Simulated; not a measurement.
# CuSmSe2, PBE with spin-orbit coupling: a self-consistent calculation at fixed positions

Program: an electronic-structure code (development build), plane waves with its own PAW datasets. The cell is a known structure type with other elements put in, then strained and with its atoms displaced. It was generated, and needn't be a real material.

## Input

Lengths are in Å, energies in eV and positions fractional. Keys for the starting density, mixing and convergence are left out.

```yaml
crystal:
  lattice:
    - [2.134126, 3.709526, -0.051]
    - [-2.148882, 3.718045, -0.034761]
    - [-0.020342, -2.552878, 6.857424]
  atoms:
    - { symbol: Cu, position: [0.010473, 0.981675, 0.003363], spin: 1, spin_axis: [-0.00278, -0.34889, 0.93716] }
    - { symbol: Sm, position: [0.495174, 0.496998, 0.48788], spin: 5, spin_axis: [-0.00278, -0.34889, 0.93716] }
    - { symbol: Se, position: [0.113534, 0.096198, 0.317838] }
    - { symbol: Se, position: [0.913612, 0.877322, 0.677478] }
kpoints:
  mp_grid: { grid: [5, 5, 3], shift: [0.0, 0.5, 0.0] }
magnetization:
  noncollinear: true
  spin_orbit: true
scf:
  occupations: { method: fermi_dirac }
hamiltonian:
  pseudopotentials: { kind: paw_fr }
  xc: pbe
basis:
  ecutwfc: 420
```

## Result

- Free energy: -25820.5031 eV per cell, -6455.1258 eV per atom (its zero depends on the PAW datasets)
- Energy extrapolated to zero smearing: -25820.4176 eV per cell
- Valence electrons: 67
- k-points at the start of the run: 75
- Spin: spinor wavefunctions
- Total spin moment of the cell: about (0.1, 4.8, 1.2) μB

Electrons near each atom are the smooth valence density's integral over a sphere (radii in Å: Cu 1.40, Sm 1.40, Se 1.40). The spheres may overlap, only waves up to 11 Å⁻¹ are summed, and the values aren't ionic charges. The spin moments are the program's own, under a smooth weight round each atom that overlaps its neighbours', so an atom can show some of a neighbour's spin and they needn't add up to the total.

| Atom | Electrons | Spin moment (x, y, z), μB |
|---|---|---|
| Cu 1 | 18.68 | 0.00, -0.07, -0.02 |
| Sm 2 | 13.85 | 0.09, 4.82, 1.19 |
| Se 3 | 15.44 | 0.00, -0.07, -0.02 |
| Se 4 | 15.30 | 0.00, -0.08, -0.02 |

Long-wave Fourier components of the smooth valence density, as its integral over the cell times exp(-iG·r), in electrons:

| h k l | d, Å | Re | Im |
|---|---|---|---|
| 0 0 1 | 6.827 | -8.45 | -1.60 |
| 1 1 -1 | 3.668 | 24.2 | 1.07 |
| 0 1 0 | 3.654 | 24.2 | 3.18 |
| 1 0 0 | 3.633 | 25.1 | -3.04 |
| 1 0 -1 | 3.503 | 29.8 | -1.58 |
| 0 1 -1 | 3.499 | 31.0 | 1.94 |
| 1 1 0 | 3.465 | 31.2 | 1.22 |
| 0 0 2 | 3.414 | 9.99 | 0.40 |
| 1 1 -2 | 3.039 | 3.36 | 1.07 |
| 0 1 1 | 3.001 | 3.51 | 0.24 |
| 1 0 1 | 2.976 | 4.04 | 1.00 |
| 1 0 -2 | 2.772 | -14.0 | 2.98 |
| 0 1 -2 | 2.759 | -14.4 | 2.19 |
| 1 1 1 | 2.720 | -14.1 | -0.88 |

This state isn't known to be the ground state. An open f shell has many self-consistent states, and a run often ends in a higher one.
